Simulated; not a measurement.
# EuVSe2, a composed functional: a self-consistent calculation at fixed positions

Program: an electronic-structure code (development build), plane waves with its own PAW datasets. The cell is a known structure type with other elements put in, at an estimated volume. It was generated, and needn't be a real material.

## Input

Lengths are in Å, energies in eV and positions fractional. Keys for the starting density, mixing and convergence are left out.

```yaml
crystal:
  lattice:
    - [1.93152243, 3.34548855, 0.0]
    - [-1.93152243, 3.34548855, 0.0]
    - [0.0, -2.23032603, 6.98197693]
  atoms:
    - { symbol: Eu, position: [0.5, 0.5, 0.5], spin: 7.0 }
    - { symbol: V, position: [0.0, 0.0, 0.0], spin: 2.0 }
    - { symbol: Se, position: [0.2655, 0.2655, 0.7965] }
    - { symbol: Se, position: [0.7345, 0.7345, 0.2035] }
kpoints:
  mp_grid: { grid: [3, 3, 2], shift: [0, 0, 0] }
magnetization:
  spin_polarized: true
scf:
  occupations: { method: methfessel_paxton, width: 0.0574 }
hamiltonian:
  pseudopotentials: { kind: paw }
  xc:
    exchange: hjs_pbesol
    correlation: pbesol
    exx: { coeff: 0.235, omega: 0.248 }
basis:
  ecutwfc: 420
```

## Result

The hybrid ran on the mesh above. Its free energy and density were then corrected to a 5×5×3 mesh, by adding the change that a PBEsol run showed between the two meshes.

- Free energy: -22464.4286 eV per cell, -5616.1071 eV per atom (its zero depends on the PAW datasets)
- Valence electrons: 62
- k-points at the start of the run: 8
- Spin: collinear
- Total spin moment of the cell: about 10.2 μB

Electrons near each atom are the smooth valence density's integral over a sphere (radii in Å: Eu 1.40, V 1.40, Se 1.40). The spheres may overlap, only waves up to 11 Å⁻¹ are summed, and the values aren't ionic charges. The spin moments are the program's own, from other spheres that don't overlap.

| Atom | Electrons | Spin moment, μB |
|---|---|---|
| Eu 1 | 14.87 | 6.91 |
| V 2 | 12.00 | 2.53 |
| Se 3 | 15.22 | -0.06 |
| Se 4 | 15.22 | -0.06 |

Long-wave Fourier components of the smooth valence density, as its integral over the cell times exp(-iG·r), in electrons:

| h k l | d, Å | Re | Im |
|---|---|---|---|
| 0 0 1 | 6.982 | 5.41 | 0.00 |
| 0 0 2 | 3.491 | 0.16 | 0.00 |
| 1 0 0 | 3.304 | -3.94 | 0.00 |
| 0 1 0 | 3.304 | -3.94 | 0.00 |
| 1 1 -1 | 3.304 | -3.97 | 0.00 |
| 1 0 -1 | 3.187 | -3.28 | 0.00 |
| 0 1 -1 | 3.187 | -3.28 | 0.00 |
| 1 1 0 | 3.187 | -3.29 | 0.00 |
| 1 0 1 | 2.819 | 36.7 | 0.00 |
| 0 1 1 | 2.819 | 36.7 | 0.00 |
| 1 1 -2 | 2.819 | 36.7 | 0.00 |
| 1 0 -2 | 2.614 | -10.3 | 0.00 |
| 0 1 -2 | 2.614 | -10.3 | 0.00 |
| 1 1 1 | 2.614 | -10.3 | 0.00 |

This state isn't known to be the ground state.
